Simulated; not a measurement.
# O8P2H4Rb2, r2SCAN: a self-consistent calculation at fixed positions

Program: an electronic-structure code (development build), plane waves with its own PAW datasets. The cell is strained, with displaced atoms. It was generated, and needn't be a real material.

## Input

Lengths are in Å, energies in eV and positions fractional. Keys for the starting density, mixing and convergence are left out.

```yaml
crystal:
  lattice:
    - [0.002162, 5.265631, 3.576151]
    - [-0.000724, -5.265235, 3.575568]
    - [5.330812, 0.001262, -3.574787]
  atoms:
    - { symbol: O, position: [0.282306, 0.060015, 0.074497] }
    - { symbol: O, position: [0.983762, 0.214201, 0.952482] }
    - { symbol: O, position: [0.952141, 0.242359, 0.43109] }
    - { symbol: O, position: [0.815317, 0.534922, 0.560017] }
    - { symbol: P, position: [0.992, 0.007279, 0.99349] }
    - { symbol: P, position: [0.75743, 0.259832, 0.499073] }
    - { symbol: H, position: [0.280007, 0.919921, 0.916886] }
    - { symbol: H, position: [0.991367, 0.367366, 0.085804] }
    - { symbol: H, position: [0.107607, 0.252066, 0.594633] }
    - { symbol: H, position: [0.660317, 0.526414, 0.397267] }
    - { symbol: Rb, position: [0.522889, 0.508493, 0.008556] }
    - { symbol: Rb, position: [0.280814, 0.772894, 0.506219] }
    - { symbol: O, position: [0.97963, 0.023693, 0.238667] }
    - { symbol: O, position: [0.807343, 0.760524, 0.777956] }
    - { symbol: O, position: [0.495178, 0.047518, 0.250628] }
    - { symbol: O, position: [0.79591, 0.243946, 0.744336] }
kpoints:
  mp_grid: { grid: [4, 4, 4], shift: [0.0, 0.0, 0.5] }
magnetization:
  spin_polarized: false
scf:
  occupations: { method: fermi_dirac }
  lower_state_search: "off"
hamiltonian:
  pseudopotentials: { kind: paw }
  xc: r2scan
basis:
  ecutwfc: 500
```

## Result

- Free energy: -12670.1407 eV per cell, -791.8838 eV per atom (its zero depends on the PAW datasets)
- Energy extrapolated to zero smearing: -12670.1065 eV per cell
- Valence electrons: 80
- k-points at the start of the run: 32
- Spin: not polarised

Electrons near each atom are the smooth valence density's integral over a sphere (radii in Å: O 0.95, P 1.39, H 0.66, Rb 1.40). The spheres may overlap, only waves up to 11 Å⁻¹ are summed, and the values aren't ionic charges.

| Atom | Electrons |
|---|---|
| O 1 | 6.02 |
| O 2 | 6.23 |
| O 3 | 6.10 |
| O 4 | 6.00 |
| P 5 | 10.60 |
| P 6 | 10.04 |
| H 7 | 0.77 |
| H 8 | 0.86 |
| H 9 | 0.69 |
| H 10 | 0.70 |
| Rb 11 | 7.48 |
| Rb 12 | 7.47 |
| O 13 | 5.94 |
| O 14 | 6.11 |
| O 15 | 5.99 |
| O 16 | 5.97 |

Long-wave Fourier components of the smooth valence density, as the integral over the cell of the density times exp(-iG·r), in electrons:

| h k l | d, Å | Re | Im |
|---|---|---|---|
| 0 0 1 | 5.332 | 1.20 | -1.21 |
| 1 -1 0 | 5.265 | -0.60 | -0.17 |
| 1 0 0 | 5.175 | 11.8 | 10.5 |
| 0 1 0 | 5.173 | 9.61 | -11.4 |
| 0 1 -1 | 5.173 | 12.2 | 8.27 |
| 1 0 -1 | 5.172 | 8.83 | -10.8 |
| 1 -1 1 | 3.747 | 18.5 | -0.80 |
| 1 -1 -1 | 3.745 | 19.2 | 0.32 |
| 1 1 -1 | 3.576 | 0.42 | 1.13 |
| 1 0 1 | 3.048 | -13.5 | -1.41 |
| 0 1 1 | 3.047 | 2.65 | -14.5 |
| 0 1 -2 | 3.047 | -13.8 | -2.75 |
| 1 0 -2 | 3.046 | 5.12 | -14.0 |
| 2 -1 0 | 3.023 | 4.09 | 14.0 |

This state isn't known to be the ground state.
